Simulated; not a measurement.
# V2O8Tm2, PBEsol: a self-consistent calculation at fixed positions

Program: an electronic-structure code (development build), plane waves with its own PAW datasets. The cell is strained, with displaced atoms. It was generated, and needn't be a real material.

## Input

Lengths are in Å, energies in eV and positions fractional. Keys for the starting density, mixing and convergence are left out.

```yaml
crystal:
  lattice:
    - [-3.5570387, 3.53891959, 3.16510388]
    - [3.36735731, -3.63097483, 3.0548808]
    - [3.43568234, 3.50961847, -3.26903722]
  atoms:
    - { symbol: V, position: [0.50387261, 0.49345788, 0.99538645] }
    - { symbol: V, position: [0.2420447, 0.73839087, 0.48820393] }
    - { symbol: O, position: [0.53612674, 0.35102703, 0.18645362] }
    - { symbol: O, position: [0.0954302, 0.40380239, 0.30865856] }
    - { symbol: O, position: [0.15884694, 0.34716297, 0.81072123] }
    - { symbol: O, position: [0.1024898, 0.78812604, 0.68685996] }
    - { symbol: O, position: [0.20816013, 0.89576294, 0.30567144] }
    - { symbol: O, position: [0.64308094, 0.45672258, 0.80463205] }
    - { symbol: O, position: [0.59225919, 0.90147337, 0.68843344] }
    - { symbol: O, position: [0.65181263, 0.8368631, 0.19129276] }
    - { symbol: Tm, position: [0.004158, 0.00139424, 0.00225265] }
    - { symbol: Tm, position: [0.74612157, 0.25064401, 0.49702807] }
kpoints:
  mp_grid: { grid: [4, 4, 4], shift: [0.5, 0.0, 0.5] }
magnetization:
  spin_polarized: false
scf:
  occupations: { method: fermi_dirac }
  lower_state_search: "off"
hamiltonian:
  pseudopotentials: { kind: paw }
  xc: pbesol
basis:
  ecutwfc: 420
```

## Result

- Free energy: -35858.6045 eV per cell, -2988.2170 eV per atom (its zero depends on the PAW datasets)
- Energy extrapolated to zero smearing: -35858.0909 eV per cell
- Valence electrons: 120
- k-points at the start of the run: 32
- Spin: not polarised

Electrons near each atom are the smooth valence density's integral over a sphere (radii in Å: V 1.40, O 0.95, Tm 1.40). The spheres may overlap, only waves up to 11 Å⁻¹ are summed, and the values aren't ionic charges.

| Atom | Electrons |
|---|---|
| V 1 | 16.69 |
| V 2 | 16.52 |
| O 3 | 5.81 |
| O 4 | 5.99 |
| O 5 | 5.78 |
| O 6 | 5.79 |
| O 7 | 5.78 |
| O 8 | 5.86 |
| O 9 | 5.76 |
| O 10 | 5.89 |
| Tm 11 | 20.90 |
| Tm 12 | 20.88 |

Long-wave Fourier components of the smooth valence density, as its integral over the cell times exp(-iG·r), in electrons:

| h k l | d, Å | Re | Im |
|---|---|---|---|
| 1 -1 0 | 4.980 | 0.34 | -1.21 |
| 0 0 1 | 4.801 | -0.02 | -1.09 |
| 1 0 -1 | 4.732 | 5.76 | -5.16 |
| 0 1 -1 | 4.731 | 5.60 | 5.26 |
| 1 0 0 | 4.587 | 5.45 | 5.10 |
| 0 1 0 | 4.445 | 4.59 | -6.13 |
| 1 -1 1 | 3.521 | 57.5 | 0.24 |
| 1 -1 -1 | 3.395 | 56.4 | -1.48 |
| 1 1 -1 | 3.104 | 0.35 | -0.92 |
| 2 -1 0 | 2.827 | 1.27 | -0.88 |
| 2 -1 -1 | 2.825 | 0.64 | 1.99 |
| 1 -2 1 | 2.825 | 0.21 | 1.74 |
| 0 1 -2 | 2.823 | 1.28 | -1.24 |
| 1 0 -2 | 2.789 | 1.04 | 2.05 |

This state isn't known to be the ground state.
